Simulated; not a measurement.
# Sn4Au2Cl2, a composed functional: a self-consistent calculation at fixed positions

Program: an electronic-structure code (development build), plane waves with its own PAW datasets. The cell is a known structure type with other elements put in, then strained and with its atoms displaced. It was generated, and needn't be a real material.

## Input

Lengths are in Å, energies in eV and positions fractional. Keys for the starting density, mixing and convergence are left out.

```yaml
crystal:
  lattice:
    - [4.657033, -0.023833, 0.005408]
    - [2.356583, -5.38413, -0.031339]
    - [-0.009003, -0.048125, -7.699904]
  atoms:
    - { symbol: Sn, position: [0.381508, 0.269424, 0.955166] }
    - { symbol: Sn, position: [0.579033, 0.790757, 0.433926] }
    - { symbol: Sn, position: [0.593088, 0.782923, 0.055751] }
    - { symbol: Sn, position: [0.325242, 0.352893, 0.553933] }
    - { symbol: Au, position: [0.776708, 0.40267, 0.748004] }
    - { symbol: Au, position: [0.252354, 0.575172, 0.264678] }
    - { symbol: Cl, position: [0.059401, 0.891698, 0.730014] }
    - { symbol: Cl, position: [0.845845, 0.132849, 0.296886] }
kpoints:
  mp_grid: { grid: [4, 4, 3], shift: [0.5, 0.5, 0.0] }
magnetization:
  spin_polarized: false
scf:
  occupations: { method: fermi_dirac, width: 0.0622 }
  lower_state_search: "off"
hamiltonian:
  pseudopotentials: { kind: paw }
  xc: { exchange: { rpw86: 0.14, rpbe: 0.86 }, correlation: pbesol }
basis:
  ecutwfc: 420
```

## Result

- Free energy: -52744.9699 eV per cell, -6593.1212 eV per atom (its zero depends on the PAW datasets)
- Energy extrapolated to zero smearing: -52744.9563 eV per cell
- Valence electrons: 108
- k-points at the start of the run: 24
- Spin: not polarised

Electrons near each atom are the smooth valence density's integral over a sphere (radii in Å: Sn 1.40, Au 1.40, Cl 1.28). The spheres may overlap, only waves up to 11 Å⁻¹ are summed, and the values aren't ionic charges.

| Atom | Electrons |
|---|---|
| Sn 1 | 12.18 |
| Sn 2 | 12.13 |
| Sn 3 | 12.16 |
| Sn 4 | 12.28 |
| Au 5 | 17.86 |
| Au 6 | 17.97 |
| Cl 7 | 6.18 |
| Cl 8 | 6.19 |

Long-wave Fourier components of the smooth valence density, as its integral over the cell times exp(-iG·r), in electrons:

| h k l | d, Å | Re | Im |
|---|---|---|---|
| 0 0 1 | 7.699 | -3.95 | -1.38 |
| 0 1 0 | 5.372 | -22.5 | -0.78 |
| 0 1 1 | 4.432 | 26.0 | -4.12 |
| 0 1 -1 | 4.380 | -17.6 | 1.01 |
| 1 1 0 | 4.289 | -1.85 | 4.78 |
| 1 0 0 | 4.257 | -20.1 | -3.44 |
| 0 0 2 | 3.850 | -6.41 | 3.64 |
| 1 1 1 | 3.751 | 9.30 | -0.37 |
| 1 1 -1 | 3.742 | -18.0 | -3.40 |
| 1 0 -1 | 3.737 | 10.1 | -4.09 |
| 1 0 1 | 3.714 | -17.5 | 9.71 |
| 0 1 2 | 3.148 | 14.1 | 2.97 |
| 0 1 -2 | 3.111 | 13.2 | -0.98 |
| 1 1 2 | 2.869 | -30.6 | 3.13 |

This state isn't known to be the ground state.
